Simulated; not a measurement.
# CuNi, a composed functional: a self-consistent calculation at fixed positions

Program: an electronic-structure code (development build), plane waves with its own PAW datasets. The cell is a known structure type with other elements put in, at an estimated volume. It was generated, and needn't be a real material.

## Input

Lengths are in Å, energies in eV and positions fractional. Keys for the starting density, mixing and convergence are left out.

```yaml
crystal:
  lattice:
    - [2.780451, 0.0, 0.0]
    - [0.0, 2.780451, 0.0]
    - [0.0, 0.0, 2.780451]
  atoms:
    - { symbol: Cu, position: [0.0, 0.0, 0.0], spin: 1.0 }
    - { symbol: Ni, position: [0.5, 0.5, 0.5], spin: 2.0 }
kpoints:
  mp_grid: { grid: [4, 4, 4], shift: [0, 0, 0] }
magnetization:
  spin_polarized: true
scf:
  occupations: { method: gaussian, width: 0.0124 }
hamiltonian:
  pseudopotentials: { kind: paw }
  xc: { exchange: pbesol, correlation: pbesol, exx: { coeff: 0.087 } }
basis:
  ecutwfc: 420
```

## Result

The hybrid ran on the mesh above. Its free energy and density were then corrected to a 6×6×6 mesh, by adding the change that a PBEsol run showed between the two meshes.

- Free energy: -12399.5243 eV per cell, -6199.7621 eV per atom (its zero depends on the PAW datasets)
- Valence electrons: 37
- Spin: collinear
- Total spin moment of the cell: about 0.3 μB

Electrons near each atom are the smooth valence density's integral over a sphere (radii in Å: Cu 1.40, Ni 1.38). The spheres may overlap, only waves up to 11 Å⁻¹ are summed, and the values aren't ionic charges. The spin moments are the program's own, from other spheres that don't overlap.

| Atom | Electrons | Spin moment, μB |
|---|---|---|
| Cu 1 | 18.90 | 0.08 |
| Ni 2 | 17.83 | 0.27 |

Long-wave Fourier components of the smooth valence density, as the integral over the cell of the density times exp(-iG·r), in electrons:

| h k l | d, Å | Re | Im |
|---|---|---|---|
| 0 0 1 | 2.780 | 0.93 | 0.00 |
| 0 1 0 | 2.780 | 0.93 | 0.00 |
| 1 0 0 | 2.780 | 0.93 | 0.00 |
| 0 1 1 | 1.966 | 21.5 | 0.00 |
| 0 1 -1 | 1.966 | 21.5 | 0.00 |
| 1 0 1 | 1.966 | 21.5 | 0.00 |
| 1 0 -1 | 1.966 | 21.5 | 0.00 |
| 1 1 0 | 1.966 | 21.5 | 0.00 |
| 1 -1 0 | 1.966 | 21.5 | 0.00 |
| 1 1 1 | 1.605 | 0.79 | 0.00 |
| 1 1 -1 | 1.605 | 0.79 | 0.00 |
| 1 -1 1 | 1.605 | 0.79 | 0.00 |
| 1 -1 -1 | 1.605 | 0.79 | 0.00 |
| 0 0 2 | 1.390 | 14.9 | 0.00 |

This state isn't known to be the ground state. The atoms' spin moments are those before the correction to the finer mesh.
